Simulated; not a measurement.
# O6Au6F2C2, LDA: a self-consistent calculation at fixed positions

Program: an electronic-structure code (development build), plane waves with its own PAW datasets. The cell is a known structure type with other elements put in, at an estimated volume. It was generated, and needn't be a real material.

## Input

Lengths are in Å, energies in eV and positions fractional. Keys for the starting density, mixing and convergence are left out.

```yaml
crystal:
  lattice:
    - [3.485394, 5.873527, 0.0]
    - [-3.391083, 5.873527, 0.0]
    - [0.0, 0.0, 5.557035]
  atoms:
    - { symbol: O, position: [0.6764, 0.5051, 0.25] }
    - { symbol: O, position: [0.3236, 0.4949, 0.75] }
    - { symbol: O, position: [0.8114, 0.1746, 0.25] }
    - { symbol: O, position: [0.1886, 0.8254, 0.75] }
    - { symbol: O, position: [0.0142, 0.3028, 0.25] }
    - { symbol: O, position: [0.9858, 0.6972, 0.75] }
    - { symbol: Au, position: [0.25, 0.908, 0.25] }
    - { symbol: Au, position: [0.75, 0.092, 0.75] }
    - { symbol: Au, position: [0.8417, 0.7471, 0.25] }
    - { symbol: Au, position: [0.1583, 0.2529, 0.75] }
    - { symbol: F, position: [0.5, 0.0, 0.0] }
    - { symbol: F, position: [0.5, 0.0, 0.5] }
    - { symbol: C, position: [0.8303, 0.3271, 0.25] }
    - { symbol: C, position: [0.1697, 0.6729, 0.75] }
    - { symbol: Au, position: [0.4074, 0.3437, 0.25] }
    - { symbol: Au, position: [0.5926, 0.6563, 0.75] }
kpoints:
  mp_grid: { grid: [3, 3, 3], shift: [0.5, 0.0, 0.5] }
magnetization:
  spin_polarized: false
scf:
  occupations: { method: gaussian, width: 0.0747 }
  lower_state_search: "off"
hamiltonian:
  pseudopotentials: { kind: paw }
  xc: lda
basis:
  ecutwfc: 420
```

## Result

- Free energy: -82568.6560 eV per cell, -5160.5410 eV per atom (its zero depends on the PAW datasets)
- Energy extrapolated to zero smearing: -82568.6385 eV per cell
- Valence electrons: 172
- k-points at the start of the run: 10
- Spin: not polarised

Electrons near each atom are the smooth valence density's integral over a sphere (radii in Å: O 0.95, Au 1.40, F 0.96, C 1.06). The spheres may overlap, only waves up to 11 Å⁻¹ are summed, and the values aren't ionic charges.

| Atom | Electrons |
|---|---|
| O 1 | 6.11 |
| O 2 | 6.11 |
| O 3 | 6.21 |
| O 4 | 6.21 |
| O 5 | 6.03 |
| O 6 | 6.03 |
| Au 7 | 17.49 |
| Au 8 | 17.49 |
| Au 9 | 17.48 |
| Au 10 | 17.48 |
| F 11 | 6.58 |
| F 12 | 6.58 |
| C 13 | 7.99 |
| C 14 | 7.99 |
| Au 15 | 17.49 |
| Au 16 | 17.49 |

Long-wave Fourier components of the smooth valence density, as its integral over the cell times exp(-iG·r), in electrons:

| h k l | d, Å | Re | Im |
|---|---|---|---|
| 1 0 0 | 5.955 | -9.29 | 0.00 |
| 0 1 0 | 5.914 | 9.16 | 0.00 |
| 1 1 0 | 5.873 | -8.14 | 0.00 |
| 1 0 1 | 4.063 | 1.88 | 0.00 |
| 1 0 -1 | 4.063 | -1.88 | 0.00 |
| 0 1 1 | 4.050 | -2.52 | 0.00 |
| 0 1 -1 | 4.050 | 2.52 | 0.00 |
| 1 1 1 | 4.037 | -2.19 | 0.00 |
| 1 1 -1 | 4.037 | 2.19 | 0.00 |
| 1 -1 0 | 3.438 | 11.1 | 0.00 |
| 2 1 0 | 3.414 | -10.9 | 0.00 |
| 1 2 0 | 3.391 | 10.1 | 0.00 |
| 2 0 0 | 2.978 | -17.8 | 0.00 |
| 0 2 0 | 2.957 | -17.4 | 0.00 |

This state isn't known to be the ground state.
